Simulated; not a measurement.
# O6Cu3LuBa2, r2SCAN +U: a self-consistent calculation at fixed positions

Program: an electronic-structure code (development build), plane waves with its own PAW datasets. The cell is strained, with displaced atoms. It was generated, and needn't be a real material.

## Input

Lengths are in Å, energies in eV and positions fractional. Keys for the starting density, mixing and convergence are left out.

```yaml
crystal:
  lattice:
    - [3.861006, -0.007425, -0.005117]
    - [-0.007425, 3.863496, 0.003039]
    - [-0.015778, 0.009373, 11.868401]
  atoms:
    - { symbol: O, position: [0.036357, 0.999048, 0.154168] }
    - { symbol: O, position: [0.032632, 0.027665, 0.831256] }
    - { symbol: Cu, position: [0.937427, 0.009526, 0.371042], spin: 1.0 }
    - { symbol: Cu, position: [0.023113, 0.005398, 0.629033], spin: -1.0 }
    - { symbol: Lu, position: [0.472399, 0.515341, 0.500301] }
    - { symbol: Ba, position: [0.463108, 0.511601, 0.181188] }
    - { symbol: Ba, position: [0.481276, 0.49418, 0.801287] }
    - { symbol: Cu, position: [0.024026, 0.007832, 0.989882], spin: 1.0 }
    - { symbol: O, position: [0.974884, 0.521439, 0.39402] }
    - { symbol: O, position: [0.492419, 0.973496, 0.380247] }
    - { symbol: O, position: [0.977348, 0.498834, 0.615823] }
    - { symbol: O, position: [0.499663, 0.019191, 0.607652] }
kpoints:
  mp_grid: { grid: [5, 5, 2], shift: [0.5, 0.0, 0.5] }
magnetization:
  spin_polarized: true
scf:
  occupations: { method: gaussian, width: 0.2419 }
hamiltonian:
  pseudopotentials: { kind: paw }
  xc: r2scan
  hubbard:
    projectors: all-electron-ortho-atomic
    sites: [{ species: Cu, l: d, u: 5.68, j: 0.76 }]
basis:
  ecutwfc: 500
```

## Result

- Free energy: -49983.6670 eV per cell, -4165.3056 eV per atom (its zero depends on the PAW datasets)
- Energy extrapolated to zero smearing: -49983.6620 eV per cell
- Valence electrons: 138
- k-points at the start of the run: 25
- Spin: collinear
- Total spin moment of the cell: about 0.0 μB

Electrons near each atom are the smooth valence density's integral over a sphere (radii in Å: O 0.95, Cu 1.40, Lu 1.40, Ba 1.40). The spheres may overlap, only waves up to 11 Å⁻¹ are summed, and the values aren't ionic charges. The spin moments are the program's own, from other spheres that don't overlap.

| Atom | Electrons | Spin moment, μB |
|---|---|---|
| O 1 | 5.63 | 0.00 |
| O 2 | 5.65 | 0.00 |
| Cu 3 | 19.38 | 0.66 |
| Cu 4 | 19.17 | -0.68 |
| Lu 5 | 23.02 | 0.00 |
| Ba 6 | 7.38 | 0.00 |
| Ba 7 | 7.39 | 0.00 |
| Cu 8 | 18.77 | 0.00 |
| O 9 | 5.75 | 0.14 |
| O 10 | 5.80 | 0.12 |
| O 11 | 5.75 | -0.14 |
| O 12 | 5.77 | -0.13 |

Long-wave Fourier components of the smooth valence density, as its integral over the cell times exp(-iG·r), in electrons:

| h k l | d, Å | Re | Im |
|---|---|---|---|
| 0 0 1 | 11.868 | -36.3 | 1.83 |
| 0 0 2 | 5.934 | 25.7 | 0.51 |
| 0 0 3 | 3.956 | 11.5 | 0.32 |
| 0 1 0 | 3.864 | 28.5 | -0.19 |
| 1 0 0 | 3.861 | 27.2 | -4.68 |
| 0 1 1 | 3.675 | 17.8 | -2.18 |
| 1 0 -1 | 3.674 | 10.2 | -6.66 |
| 0 1 -1 | 3.672 | 12.9 | -2.97 |
| 1 0 1 | 3.669 | 21.1 | -2.18 |
| 1 0 -2 | 3.240 | 5.50 | -4.43 |
| 0 1 2 | 3.240 | -3.74 | 3.82 |
| 0 1 -2 | 3.235 | -2.76 | -0.86 |
| 1 0 2 | 3.232 | -10.5 | -2.51 |
| 0 0 4 | 2.967 | -19.5 | 2.33 |

This state isn't known to be the ground state.
